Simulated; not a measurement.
# CaMg2Sb2, a composed functional: a self-consistent calculation at fixed positions

Program: an electronic-structure code (development build), plane waves with its own PAW datasets. The cell is strained, with displaced atoms. It was generated, and needn't be a real material.

## Input

Lengths are in Å, energies in eV and positions fractional. Keys for the starting density, mixing and convergence are left out.

```yaml
crystal:
  lattice:
    - [4.612818, 0.050158, 0.012645]
    - [-2.262971, 3.898563, -0.021729]
    - [0.020568, -0.028938, 7.651709]
  atoms:
    - { symbol: Ca, position: [0.992823, 0.994312, 0.98892] }
    - { symbol: Mg, position: [0.351225, 0.667117, 0.629788] }
    - { symbol: Mg, position: [0.633431, 0.320849, 0.351947] }
    - { symbol: Sb, position: [0.35589, 0.675572, 0.245532] }
    - { symbol: Sb, position: [0.662586, 0.342818, 0.754017] }
kpoints:
  mp_grid: { grid: [5, 5, 3], shift: [0.5, 0.0, 0.5] }
magnetization:
  spin_polarized: false
scf:
  occupations: { method: gaussian, width: 0.0114 }
  lower_state_search: "off"
hamiltonian:
  pseudopotentials: { kind: paw }
  xc: { exchange: { rpbe: 0.66, pbe: 0.34 }, correlation: lyp }
basis:
  ecutwfc: 420
```

## Result

- Free energy: -18649.8432 eV per cell, -3729.9686 eV per atom (its zero depends on the PAW datasets)
- Energy extrapolated to zero smearing: -18649.8432 eV per cell
- Valence electrons: 60
- k-points at the start of the run: 38
- Spin: not polarised

Electrons near each atom are the smooth valence density's integral over a sphere (radii in Å: Ca 1.40, Mg 1.40, Sb 1.40). The spheres may overlap, only waves up to 11 Å⁻¹ are summed, and the values aren't ionic charges.

| Atom | Electrons |
|---|---|
| Ca 1 | 8.41 |
| Mg 2 | 8.95 |
| Mg 3 | 8.99 |
| Sb 4 | 13.38 |
| Sb 5 | 13.36 |

Long-wave Fourier components of the smooth valence density, as the integral over the cell of the density times exp(-iG·r), in electrons:

| h k l | d, Å | Re | Im |
|---|---|---|---|
| 0 0 1 | 7.651 | -2.33 | -0.06 |
| 1 0 0 | 4.015 | -15.8 | 0.57 |
| 1 -1 0 | 3.938 | -8.67 | 0.01 |
| 0 1 0 | 3.923 | -11.5 | 0.61 |
| 0 0 2 | 3.826 | -17.6 | 0.56 |
| 1 0 1 | 3.556 | 4.36 | 3.31 |
| 1 0 -1 | 3.554 | 19.9 | -1.11 |
| 1 -1 1 | 3.514 | 17.6 | 0.05 |
| 0 1 -1 | 3.502 | 3.29 | 0.55 |
| 1 -1 -1 | 3.489 | 2.16 | -1.03 |
| 0 1 1 | 3.480 | 17.6 | -0.86 |
| 1 0 2 | 2.771 | 5.10 | -0.98 |
| 1 0 -2 | 2.768 | 27.3 | -1.90 |
| 1 -1 2 | 2.756 | 26.1 | 2.45 |

This state isn't known to be the ground state.
